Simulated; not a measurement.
# FNa, PBE0: a self-consistent calculation at fixed positions

Program: an electronic-structure code (development build), plane waves with its own PAW datasets. The cell matches entry 1562978 of the Crystallography Open Database, at 1.044 times its volume per atom.

## Input

Lengths are in Å, energies in eV and positions fractional. Keys for the starting density, mixing and convergence are left out.

```yaml
crystal:
  lattice:
    - [0.0, 2.35268456, 2.35268456]
    - [2.35268456, 0.0, 2.35268456]
    - [2.35268456, 2.35268456, 0.0]
  atoms:
    - { symbol: F, position: [0.5, 0.5, 0.5] }
    - { symbol: Na, position: [0.0, 0.0, 0.0] }
kpoints:
  mp_grid: { grid: [3, 3, 3], shift: [0, 0, 0] }
magnetization:
  spin_polarized: false
scf:
  occupations: { method: fermi_dirac }
hamiltonian:
  pseudopotentials: { kind: paw }
  xc: pbe0
basis:
  ecutwfc: 420
```

## Result

The hybrid ran on the mesh above. Its free energy and density were then corrected to a 7×7×7 mesh, by adding the change that a PBE run showed between the two meshes.

- Free energy: -2297.6834 eV per cell, -1148.8417 eV per atom (its zero depends on the PAW datasets)
- Valence electrons: 16
- k-points at the start of the run: 4
- Spin: not polarised

Electrons near each atom are the smooth valence density's integral over a sphere (radii in Å: F 0.96, Na 1.40). The spheres may overlap, only waves up to 11 Å⁻¹ are summed, and the values aren't ionic charges.

| Atom | Electrons |
|---|---|
| F 1 | 6.75 |
| Na 2 | 8.37 |

Long-wave Fourier components of the smooth valence density, as its integral over the cell times exp(-iG·r), in electrons:

| h k l | d, Å | Re | Im |
|---|---|---|---|
| 0 0 1 | 2.717 | 1.13 | 0.00 |
| 0 1 0 | 2.717 | 1.13 | 0.00 |
| 1 0 0 | 2.717 | 1.13 | 0.00 |
| 1 1 1 | 2.717 | 1.13 | 0.00 |
| 0 1 1 | 2.353 | 10.7 | 0.00 |
| 1 0 1 | 2.353 | 10.7 | 0.00 |
| 1 1 0 | 2.353 | 10.7 | 0.00 |
| 0 1 -1 | 1.664 | 7.64 | 0.00 |
| 1 0 -1 | 1.664 | 7.64 | 0.00 |
| 1 1 2 | 1.664 | 7.64 | 0.00 |
| 1 2 1 | 1.664 | 7.64 | 0.00 |
| 1 -1 0 | 1.664 | 7.64 | 0.00 |
| 2 1 1 | 1.664 | 7.64 | 0.00 |
| 0 1 2 | 1.419 | 1.34 | 0.00 |

This state isn't known to be the ground state.
